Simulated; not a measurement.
# H8Na2Pt2, a composed functional: a self-consistent calculation at fixed positions

Program: an electronic-structure code (development build), plane waves with its own PAW datasets. The cell is a known structure type with other elements put in, at an estimated volume. It was generated, and needn't be a real material.

## Input

Lengths are in Å, energies in eV and positions fractional. Keys for the starting density, mixing and convergence are left out.

```yaml
crystal:
  lattice:
    - [3.482102, 3.201276, 0.0]
    - [3.482102, -3.201276, 0.0]
    - [0.0, 0.0, -6.985719]
  atoms:
    - { symbol: H, position: [0.1744, 0.1998, 0.75] }
    - { symbol: H, position: [0.8256, 0.8002, 0.25] }
    - { symbol: H, position: [0.1998, 0.1744, 0.25] }
    - { symbol: H, position: [0.8002, 0.8256, 0.75] }
    - { symbol: H, position: [0.6911, 0.3089, 0.572] }
    - { symbol: H, position: [0.3089, 0.6911, 0.072] }
    - { symbol: H, position: [0.3089, 0.6911, 0.428] }
    - { symbol: H, position: [0.6911, 0.3089, 0.928] }
    - { symbol: Na, position: [0.3534, 0.6466, 0.75] }
    - { symbol: Na, position: [0.6466, 0.3534, 0.25] }
    - { symbol: Pt, position: [0.839, 0.161, 0.75] }
    - { symbol: Pt, position: [0.161, 0.839, 0.25] }
kpoints:
  mp_grid: { grid: [4, 4, 3], shift: [0.5, 0.5, 0.5] }
magnetization:
  spin_polarized: false
scf:
  occupations: { method: fermi_dirac, width: 0.1403 }
  lower_state_search: "off"
hamiltonian:
  pseudopotentials: { kind: paw }
  xc: { exchange: rpw86, correlation: pbe }
basis:
  ecutwfc: 420
```

## Result

- Free energy: -28319.9330 eV per cell, -2359.9944 eV per atom (its zero depends on the PAW datasets)
- Energy extrapolated to zero smearing: -28319.8433 eV per cell
- Valence electrons: 62
- k-points at the start of the run: 12
- Spin: not polarised

Electrons near each atom are the smooth valence density's integral over a sphere (radii in Å: H 0.66, Na 1.40, Pt 1.40). The spheres may overlap, only waves up to 11 Å⁻¹ are summed, and the values aren't ionic charges.

| Atom | Electrons |
|---|---|
| H 1 | 0.69 |
| H 2 | 0.69 |
| H 3 | 0.69 |
| H 4 | 0.69 |
| H 5 | 0.73 |
| H 6 | 0.73 |
| H 7 | 0.73 |
| H 8 | 0.73 |
| Na 9 | 8.26 |
| Na 10 | 8.26 |
| Pt 11 | 17.27 |
| Pt 12 | 17.27 |

Long-wave Fourier components of the smooth valence density, as its integral over the cell times exp(-iG·r), in electrons:

| h k l | d, Å | Re | Im |
|---|---|---|---|
| 0 1 0 | 4.713 | 6.11 | 0.00 |
| 1 0 0 | 4.713 | 6.11 | 0.00 |
| 0 1 1 | 3.907 | 12.0 | 0.00 |
| 0 1 -1 | 3.907 | -12.0 | 0.00 |
| 1 0 1 | 3.907 | -12.0 | 0.00 |
| 1 0 -1 | 3.907 | 12.0 | 0.00 |
| 0 0 2 | 3.493 | -39.4 | 0.00 |
| 1 1 0 | 3.482 | 39.1 | 0.00 |
| 1 -1 0 | 3.201 | -12.9 | 0.00 |
| 1 -1 1 | 2.910 | -30.9 | 0.00 |
| 1 -1 -1 | 2.910 | 30.9 | 0.00 |
| 0 1 2 | 2.806 | -4.31 | 0.00 |
| 0 1 -2 | 2.806 | -4.31 | 0.00 |
| 1 0 2 | 2.806 | -4.31 | 0.00 |

This state isn't known to be the ground state.
